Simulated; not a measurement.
# Na, r2SCAN: a self-consistent calculation at fixed positions

Program: an electronic-structure code (development build), plane waves with its own PAW datasets. The cell is a known structure type with other elements put in, then strained and with its atoms displaced. It was generated, and needn't be a real material.

## Input

Lengths are in Å, energies in eV and positions fractional. Keys for the starting density, mixing and convergence are left out.

```yaml
crystal:
  lattice:
    - [-1.896138, 1.868828, 1.536677]
    - [1.870071, -1.920331, 1.567569]
    - [1.903181, 1.927374, -1.59923]
  atoms:
    - { symbol: Na, position: [0.091563, 0.074338, 0.081201] }
kpoints:
  mp_grid: { grid: [7, 7, 7], shift: [0.5, 0.5, 0.5] }
magnetization:
  spin_polarized: false
scf:
  occupations: { method: cold, width: 0.1542 }
  lower_state_search: "off"
hamiltonian:
  pseudopotentials: { kind: paw }
  xc: r2scan
basis:
  ecutwfc: 500
```

## Result

- Free energy: -1488.2533 eV per cell, -1488.2533 eV per atom (its zero depends on the PAW datasets)
- Energy extrapolated to zero smearing: -1488.2527 eV per cell
- Valence electrons: 9
- k-points at the start of the run: 172
- Spin: not polarised

Electrons near each atom are the smooth valence density's integral over a sphere (radii in Å: Na 1.40). The spheres may overlap, only waves up to 11 Å⁻¹ are summed, and the values aren't ionic charges.

| Atom | Electrons |
|---|---|
| Na 1 | 8.39 |

Long-wave Fourier components of the smooth valence density, as its integral over the cell times exp(-iG·r), in electrons:

| h k l | d, Å | Re | Im |
|---|---|---|---|
| 0 0 1 | 2.680 | 5.49 | -3.07 |
| 1 -1 0 | 2.671 | 6.25 | -0.68 |
| 0 1 -1 | 2.442 | 6.03 | 0.26 |
| 1 0 -1 | 2.416 | 5.99 | -0.39 |
| 0 1 0 | 2.377 | 5.32 | -2.68 |
| 1 0 0 | 2.364 | 4.98 | -3.23 |
| 1 -1 1 | 1.897 | 4.18 | -2.97 |
| 1 -1 -1 | 1.886 | 4.70 | 2.00 |
| 1 1 -1 | 1.551 | 3.60 | -2.12 |
| 0 1 -2 | 1.513 | 3.44 | 2.13 |
| 1 0 -2 | 1.504 | 3.63 | 1.73 |
| 1 -2 1 | 1.500 | 3.96 | -0.60 |
| 2 -1 -1 | 1.482 | 3.88 | -0.68 |
| 1 -2 0 | 1.482 | 3.69 | 1.38 |

This state isn't known to be the ground state.
